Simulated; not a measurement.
# Au4Pb2P4, r2SCAN: a self-consistent calculation at fixed positions

Program: an electronic-structure code (development build), plane waves with its own PAW datasets. The cell is strained, with displaced atoms. It was generated, and needn't be a real material.

## Input

Lengths are in Å, energies in eV and positions fractional. Keys for the starting density, mixing and convergence are left out.

```yaml
crystal:
  lattice:
    - [3.158236, 0.001795, -0.002271]
    - [1.575965, -5.516441, -0.026836]
    - [0.007872, -0.05071, -11.49482]
  atoms:
    - { symbol: Au, position: [0.339406, 0.560244, 0.745719] }
    - { symbol: Au, position: [0.812409, 0.433415, 0.281882] }
    - { symbol: Au, position: [0.916823, 0.997832, 0.980224] }
    - { symbol: Au, position: [0.033797, 0.964918, 0.474246] }
    - { symbol: Pb, position: [0.408356, 0.066486, 0.754064] }
    - { symbol: Pb, position: [0.486592, 0.018964, 0.240249] }
    - { symbol: P, position: [0.194698, 0.622446, 0.98369] }
    - { symbol: P, position: [0.754174, 0.388272, 0.440999] }
    - { symbol: P, position: [0.936702, 0.355923, 0.043765] }
    - { symbol: P, position: [0.176881, 0.599661, 0.526935] }
kpoints:
  mp_grid: { grid: [6, 3, 2], shift: [0.0, 0.0, 0.5] }
magnetization:
  spin_polarized: false
scf:
  occupations: { method: fermi_dirac }
  lower_state_search: "off"
hamiltonian:
  pseudopotentials: { kind: paw }
  xc: r2scan
basis:
  ecutwfc: 500
```

## Result

- Free energy: -79527.8854 eV per cell, -7952.7885 eV per atom (its zero depends on the PAW datasets)
- Energy extrapolated to zero smearing: -79527.8389 eV per cell
- Valence electrons: 124
- k-points at the start of the run: 18
- Spin: not polarised

Electrons near each atom are the smooth valence density's integral over a sphere (radii in Å: Au 1.40, Pb 1.40, P 1.39). The spheres may overlap, only waves up to 11 Å⁻¹ are summed, and the values aren't ionic charges.

| Atom | Electrons |
|---|---|
| Au 1 | 17.82 |
| Au 2 | 18.46 |
| Au 3 | 18.33 |
| Au 4 | 18.20 |
| Pb 5 | 12.01 |
| Pb 6 | 12.06 |
| P 7 | 5.24 |
| P 8 | 6.51 |
| P 9 | 5.06 |
| P 10 | 5.31 |

Long-wave Fourier components of the smooth valence density, as its integral over the cell times exp(-iG·r), in electrons:

| h k l | d, Å | Re | Im |
|---|---|---|---|
| 0 0 1 | 11.495 | -2.70 | -1.94 |
| 0 0 2 | 5.747 | -9.70 | 14.1 |
| 0 1 0 | 5.517 | 13.0 | -3.22 |
| 0 1 1 | 4.992 | -5.25 | -3.56 |
| 0 1 -1 | 4.956 | 15.8 | -1.24 |
| 0 1 2 | 3.998 | 29.0 | 11.1 |
| 0 1 -2 | 3.962 | 25.4 | 5.77 |
| 0 0 3 | 3.832 | 8.11 | -6.29 |
| 0 1 3 | 3.160 | -4.14 | -1.79 |
| 0 1 -3 | 3.134 | -12.9 | -7.00 |
| 1 0 0 | 3.037 | 9.31 | -1.25 |
| 1 1 0 | 3.035 | 18.7 | 0.68 |
| 1 1 1 | 2.938 | -22.2 | 15.6 |
| 1 0 -1 | 2.937 | -24.8 | 15.2 |

This state isn't known to be the ground state.
